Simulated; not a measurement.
# Li4Ge2Zr, PBE: a self-consistent calculation at fixed positions

Program: an electronic-structure code (development build), plane waves with its own PAW datasets. The cell is strained, with displaced atoms. It was generated, and needn't be a real material.

## Input

Lengths are in Å, energies in eV and positions fractional. Keys for the starting density, mixing and convergence are left out.

```yaml
crystal:
  lattice:
    - [4.887954, -0.011048, -0.018159]
    - [-2.453545, 4.233744, -0.001022]
    - [-2.470478, 1.399958, 6.283049]
  atoms:
    - { symbol: Li, position: [0.785926, 0.205553, 0.365676] }
    - { symbol: Li, position: [0.246874, 0.826535, 0.642547] }
    - { symbol: Li, position: [0.935847, 0.105081, 0.778845] }
    - { symbol: Li, position: [0.053929, 0.934163, 0.222372] }
    - { symbol: Ge, position: [0.636155, 0.375924, 0.899545] }
    - { symbol: Ge, position: [0.39861, 0.707853, 0.083453] }
    - { symbol: Zr, position: [0.55198, 0.534375, 0.492324] }
kpoints:
  mp_grid: { grid: [5, 4, 3], shift: [0.0, 0.0, 0.0] }
magnetization:
  spin_polarized: false
scf:
  occupations: { method: gaussian, width: 0.1941 }
  lower_state_search: "off"
hamiltonian:
  pseudopotentials: { kind: paw }
  xc: pbe
basis:
  ecutwfc: 420
```

## Result

- Free energy: -13591.8723 eV per cell, -1941.6960 eV per atom (its zero depends on the PAW datasets)
- Energy extrapolated to zero smearing: -13591.8191 eV per cell
- Valence electrons: 52
- k-points at the start of the run: 31
- Spin: not polarised

Electrons near each atom are the smooth valence density's integral over a sphere (radii in Å: Li 1.40, Ge 1.40, Zr 1.40). The spheres may overlap, only waves up to 11 Å⁻¹ are summed, and the values aren't ionic charges.

| Atom | Electrons |
|---|---|
| Li 1 | 2.74 |
| Li 2 | 2.76 |
| Li 3 | 2.62 |
| Li 4 | 2.64 |
| Ge 5 | 12.79 |
| Ge 6 | 12.80 |
| Zr 7 | 10.08 |

Long-wave Fourier components of the smooth valence density, as its integral over the cell times exp(-iG·r), in electrons:

| h k l | d, Å | Re | Im |
|---|---|---|---|
| 0 0 1 | 6.277 | 8.71 | 0.74 |
| 1 -1 -1 | 4.140 | -19.3 | 0.29 |
| 0 1 0 | 4.130 | -13.4 | 4.06 |
| 1 0 0 | 4.113 | -19.4 | 4.43 |
| 1 0 -1 | 3.866 | 0.33 | -1.53 |
| 1 -1 0 | 3.860 | 1.61 | -1.12 |
| 0 1 1 | 3.850 | 7.20 | -1.33 |
| 1 -1 -2 | 3.157 | -12.2 | -2.28 |
| 0 1 -1 | 3.153 | -10.6 | 3.97 |
| 0 0 2 | 3.139 | 9.63 | 1.47 |
| 1 0 1 | 3.130 | -11.8 | -0.95 |
| 1 0 -2 | 2.823 | 1.71 | 0.60 |
| 1 -1 1 | 2.810 | 1.98 | 1.20 |
| 0 1 2 | 2.806 | 6.14 | -1.21 |

This state isn't known to be the ground state.
